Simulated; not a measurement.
# Si2TeI2, r2SCAN: a self-consistent calculation at fixed positions

Program: an electronic-structure code (development build), plane waves with its own PAW datasets. The cell is a crystal's, with a point defect. It was generated, and needn't be a real material.

## Input

Lengths are in Å, energies in eV and positions fractional. Keys for the starting density, mixing and convergence are left out.

```yaml
crystal:
  lattice:
    - [7.310829, 0.011128, -0.109348]
    - [0.347093, 5.781348, 3.763255]
    - [-1.196106, -1.003211, 3.812205]
  atoms:
    - { symbol: Si, position: [0.75319, 0.48996, 0.572467] }
    - { symbol: Si, position: [0.249223, 0.462905, 0.368089] }
    - { symbol: Te, position: [0.109691, 0.250233, 0.948245] }
    - { symbol: I, position: [0.643311, 0.208547, 0.22842] }
    - { symbol: I, position: [0.360559, 0.788694, 0.764625] }
kpoints:
  mp_grid: { grid: [3, 3, 5], shift: [0.0, 0.0, 0.0] }
magnetization:
  spin_polarized: false
scf:
  occupations: { method: methfessel_paxton, width: 0.1927 }
  lower_state_search: "off"
hamiltonian:
  pseudopotentials: { kind: paw }
  xc: r2scan
basis:
  ecutwfc: 500
```

## Result

- Free energy: -23326.6455 eV per cell, -4665.3291 eV per atom (its zero depends on the PAW datasets)
- Energy extrapolated to zero smearing: -23326.6456 eV per cell
- Valence electrons: 58
- k-points at the start of the run: 23
- Spin: not polarised

Electrons near each atom are the smooth valence density's integral over a sphere (radii in Å: Si 1.40, Te 1.40, I 1.40). The spheres may overlap, only waves up to 11 Å⁻¹ are summed, and the values aren't ionic charges.

| Atom | Electrons |
|---|---|
| Si 1 | 2.70 |
| Si 2 | 2.78 |
| Te 3 | 14.10 |
| I 4 | 15.03 |
| I 5 | 15.04 |

Long-wave Fourier components of the smooth valence density, as its integral over the cell times exp(-iG·r), in electrons:

| h k l | d, Å | Re | Im |
|---|---|---|---|
| 1 0 0 | 6.893 | -8.18 | -8.92 |
| 0 1 0 | 6.551 | 1.71 | -14.7 |
| 1 1 0 | 5.128 | 7.94 | -10.2 |
| 1 -1 0 | 4.442 | -15.7 | 10.1 |
| 1 0 -1 | 3.854 | -12.6 | -9.30 |
| 0 1 1 | 3.790 | -16.6 | -10.5 |
| 1 -1 -1 | 3.748 | 14.8 | 6.34 |
| 0 0 1 | 3.725 | 10.6 | 3.27 |
| 2 0 0 | 3.446 | -5.28 | -10.1 |
| 0 2 0 | 3.276 | -26.8 | 0.62 |
| 2 1 0 | 3.247 | -29.0 | -1.28 |
| 1 2 0 | 3.137 | 12.4 | 6.46 |
| 2 0 -1 | 3.091 | 20.0 | -10.8 |
| 1 1 -1 | 3.014 | -23.8 | -4.47 |

This state isn't known to be the ground state.
